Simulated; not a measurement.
# Bi2Re2Te2, r2SCAN: a self-consistent calculation at fixed positions

Program: an electronic-structure code (development build), plane waves with its own PAW datasets. The cell is a known structure type with other elements put in, at an estimated volume. It was generated, and needn't be a real material.

## Input

Lengths are in Å, energies in eV and positions fractional. Keys for the starting density, mixing and convergence are left out.

```yaml
crystal:
  lattice:
    - [4.135745, 0.0, 0.0]
    - [0.0, 4.135745, 0.0]
    - [0.0, 0.0, 8.750584]
  atoms:
    - { symbol: Bi, position: [0.0, 0.0, 0.0] }
    - { symbol: Bi, position: [0.5, 0.5, 0.0] }
    - { symbol: Re, position: [0.0, 0.5, 0.28294] }
    - { symbol: Re, position: [0.5, 0.0, 0.71706] }
    - { symbol: Te, position: [0.0, 0.5, 0.6271] }
    - { symbol: Te, position: [0.5, 0.0, 0.3729] }
kpoints:
  mp_grid: { grid: [4, 4, 2], shift: [0.0, 0.0, 0.0] }
magnetization:
  spin_polarized: false
scf:
  occupations: { method: gaussian, width: 0.0433 }
  lower_state_search: "off"
hamiltonian:
  pseudopotentials: { kind: paw }
  xc: r2scan
basis:
  ecutwfc: 500
```

## Result

- Free energy: -60565.5280 eV per cell, -10094.2547 eV per atom (its zero depends on the PAW datasets)
- Energy extrapolated to zero smearing: -60565.5227 eV per cell
- Valence electrons: 92
- k-points at the start of the run: 12
- Spin: not polarised

Electrons near each atom are the smooth valence density's integral over a sphere (radii in Å: Bi 1.40, Re 1.40, Te 1.40). The spheres may overlap, only waves up to 11 Å⁻¹ are summed, and the values aren't ionic charges.

| Atom | Electrons |
|---|---|
| Bi 1 | 12.98 |
| Bi 2 | 12.98 |
| Re 3 | 13.25 |
| Re 4 | 13.25 |
| Te 5 | 14.00 |
| Te 6 | 14.00 |

Long-wave Fourier components of the smooth valence density, as its integral over the cell times exp(-iG·r), in electrons:

| h k l | d, Å | Re | Im |
|---|---|---|---|
| 0 0 1 | 8.751 | 0.97 | 0.00 |
| 0 0 2 | 4.375 | 0.39 | 0.00 |
| 0 1 1 | 3.739 | 0.00 | 3.84 |
| 0 1 -1 | 3.739 | 0.00 | -3.84 |
| 1 0 1 | 3.739 | 0.00 | -3.84 |
| 1 0 -1 | 3.739 | 0.00 | 3.84 |
| 0 1 2 | 3.006 | 0.00 | 12.1 |
| 0 1 -2 | 3.006 | 0.00 | -12.1 |
| 1 0 2 | 3.006 | 0.00 | -12.1 |
| 1 0 -2 | 3.006 | 0.00 | 12.1 |
| 1 1 0 | 2.924 | -18.7 | 0.00 |
| 1 -1 0 | 2.924 | -18.7 | 0.00 |
| 0 0 3 | 2.917 | 38.0 | 0.00 |
| 1 1 1 | 2.774 | 29.7 | 0.00 |

This state isn't known to be the ground state.
